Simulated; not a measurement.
# Cu4S4, PBE with spin-orbit coupling: a self-consistent calculation at fixed positions

Program: an electronic-structure code (development build), plane waves with its own PAW datasets. The cell is a known structure type with other elements put in, at an estimated volume. It was generated, and needn't be a real material.

## Input

Lengths are in Å, energies in eV and positions fractional. Keys for the starting density, mixing and convergence are left out.

```yaml
crystal:
  lattice:
    - [3.79117307, 0.0, 0.0]
    - [-1.89558704, 3.28325743, 0.0]
    - [0.0, 0.0, 12.4167454]
  atoms:
    - { symbol: Cu, position: [0.0, 0.0, 0.0], spin: 1, spin_axis: [0.0, 0.0, 1.0] }
    - { symbol: Cu, position: [0.0, 0.0, 0.5], spin: 1, spin_axis: [0.0, 0.0, 1.0] }
    - { symbol: Cu, position: [0.33333, 0.66667, 0.25], spin: 1, spin_axis: [0.0, 0.0, 1.0] }
    - { symbol: Cu, position: [0.66666, 0.33333, 0.75], spin: 1, spin_axis: [0.0, 0.0, 1.0] }
    - { symbol: S, position: [0.0, 0.0, 0.1875] }
    - { symbol: S, position: [0.0, 0.0, 0.6875] }
    - { symbol: S, position: [0.33333, 0.66667, 0.4375] }
    - { symbol: S, position: [0.66666, 0.33333, 0.9375] }
kpoints:
  mp_grid: { grid: [6, 6, 2], shift: [0.0, 0.0, 0.5] }
magnetization:
  noncollinear: true
  spin_orbit: true
scf:
  occupations: { method: fermi_dirac }
hamiltonian:
  pseudopotentials: { kind: paw_fr }
  xc: pbe
basis:
  ecutwfc: 420
```

## Result

- Free energy: -30111.7778 eV per cell, -3763.9722 eV per atom (its zero depends on the PAW datasets)
- Energy extrapolated to zero smearing: -30111.6456 eV per cell
- Valence electrons: 100
- k-points at the start of the run: 8
- Spin: spinor wavefunctions, with every site's spin moment under 0.01 μB

Electrons near each atom are the smooth valence density's integral over a sphere (radii in Å: Cu 1.40, S 1.32). The spheres may overlap, only waves up to 11 Å⁻¹ are summed, and the values aren't ionic charges.

| Atom | Electrons |
|---|---|
| Cu 1 | 18.65 |
| Cu 2 | 18.65 |
| Cu 3 | 18.64 |
| Cu 4 | 18.64 |
| S 5 | 5.31 |
| S 6 | 5.31 |
| S 7 | 5.32 |
| S 8 | 5.32 |

Long-wave Fourier components of the smooth valence density, as its integral over the cell times exp(-iG·r), in electrons:

| h k l | d, Å | Re | Im |
|---|---|---|---|
| 1 0 0 | 3.283 | 18.0 | 0.00 |
| 1 -1 0 | 3.283 | 18.0 | 0.00 |
| 0 1 0 | 3.283 | 18.0 | 0.00 |
| 1 0 1 | 3.174 | -27.6 | 4.54 |
| 1 0 -1 | 3.174 | 27.6 | 4.54 |
| 1 -1 1 | 3.174 | 27.6 | -4.54 |
| 1 -1 -1 | 3.174 | -27.6 | -4.54 |
| 0 1 1 | 3.174 | 27.6 | -4.54 |
| 0 1 -1 | 3.174 | -27.6 | -4.54 |
| 0 0 4 | 3.104 | 58.8 | 10.9 |
| 0 1 2 | 2.902 | 37.6 | -5.16 |
| 0 1 -2 | 2.902 | 37.6 | 5.16 |
| 1 0 2 | 2.902 | 37.6 | -5.16 |
| 1 0 -2 | 2.902 | 37.6 | 5.16 |

This state isn't known to be the ground state.
